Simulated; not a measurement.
# V2Te2, PBE +U: a self-consistent calculation at fixed positions

Program: an electronic-structure code (development build), plane waves with its own PAW datasets. The cell is a known structure type with other elements put in, at an estimated volume. It was generated, and needn't be a real material.

## Input

Lengths are in Å, energies in eV and positions fractional. Keys for the starting density, mixing and convergence are left out.

```yaml
crystal:
  lattice:
    - [2.92002791, 2.92002791, 0.0]
    - [-2.92002791, 2.92002791, 0.0]
    - [0.0, 0.0, 5.84005581]
  atoms:
    - { symbol: V, position: [0.0, 0.0, 0.0], spin: 3.0 }
    - { symbol: V, position: [0.5, 0.5, 0.5], spin: 3.0 }
    - { symbol: Te, position: [0.0, 0.0, 0.5] }
    - { symbol: Te, position: [0.5, 0.5, 0.0] }
kpoints:
  mp_grid: { grid: [4, 4, 3], shift: [0.5, 0.5, 0.5] }
magnetization:
  spin_polarized: true
scf:
  occupations: { method: fermi_dirac }
hamiltonian:
  pseudopotentials: { kind: paw }
  xc: pbe
  hubbard:
    projectors: all-electron-ortho-atomic
    sites: [{ species: V, l: d, u_eff: 5.36 }]
basis:
  ecutwfc: 420
```

## Result

- Free energy: -19780.9232 eV per cell, -4945.2308 eV per atom (its zero depends on the PAW datasets)
- Energy extrapolated to zero smearing: -19780.9232 eV per cell
- Valence electrons: 58
- k-points at the start of the run: 6
- Spin: collinear
- Total spin moment of the cell: about 6.0 μB

Electrons near each atom are the smooth valence density's integral over a sphere (radii in Å: V 1.40, Te 1.40). The spheres may overlap, only waves up to 11 Å⁻¹ are summed, and the values aren't ionic charges. The spin moments are the program's own, from other spheres that don't overlap.

| Atom | Electrons | Spin moment, μB |
|---|---|---|
| V 1 | 11.69 | 2.76 |
| V 2 | 11.69 | 2.76 |
| Te 3 | 14.30 | -0.07 |
| Te 4 | 14.30 | -0.07 |

Long-wave Fourier components of the smooth valence density, as the integral over the cell of the density times exp(-iG·r), in electrons:

| h k l | d, Å | Re | Im |
|---|---|---|---|
| 0 1 1 | 3.372 | -2.87 | 0.00 |
| 0 1 -1 | 3.372 | -2.87 | 0.00 |
| 1 0 1 | 3.372 | -2.87 | 0.00 |
| 1 0 -1 | 3.372 | -2.87 | 0.00 |
| 1 -1 0 | 2.920 | 34.6 | 0.00 |
| 1 1 0 | 2.920 | 34.6 | 0.00 |
| 0 0 2 | 2.920 | 34.6 | 0.00 |
| 0 2 0 | 2.065 | 24.5 | 0.00 |
| 2 0 0 | 2.065 | 24.5 | 0.00 |
| 1 -1 2 | 2.065 | 24.5 | 0.00 |
| 1 -1 -2 | 2.065 | 24.5 | 0.00 |
| 1 1 2 | 2.065 | 24.5 | 0.00 |
| 1 1 -2 | 2.065 | 24.5 | 0.00 |
| 0 2 2 | 1.686 | 18.6 | 0.00 |

This state isn't known to be the ground state.
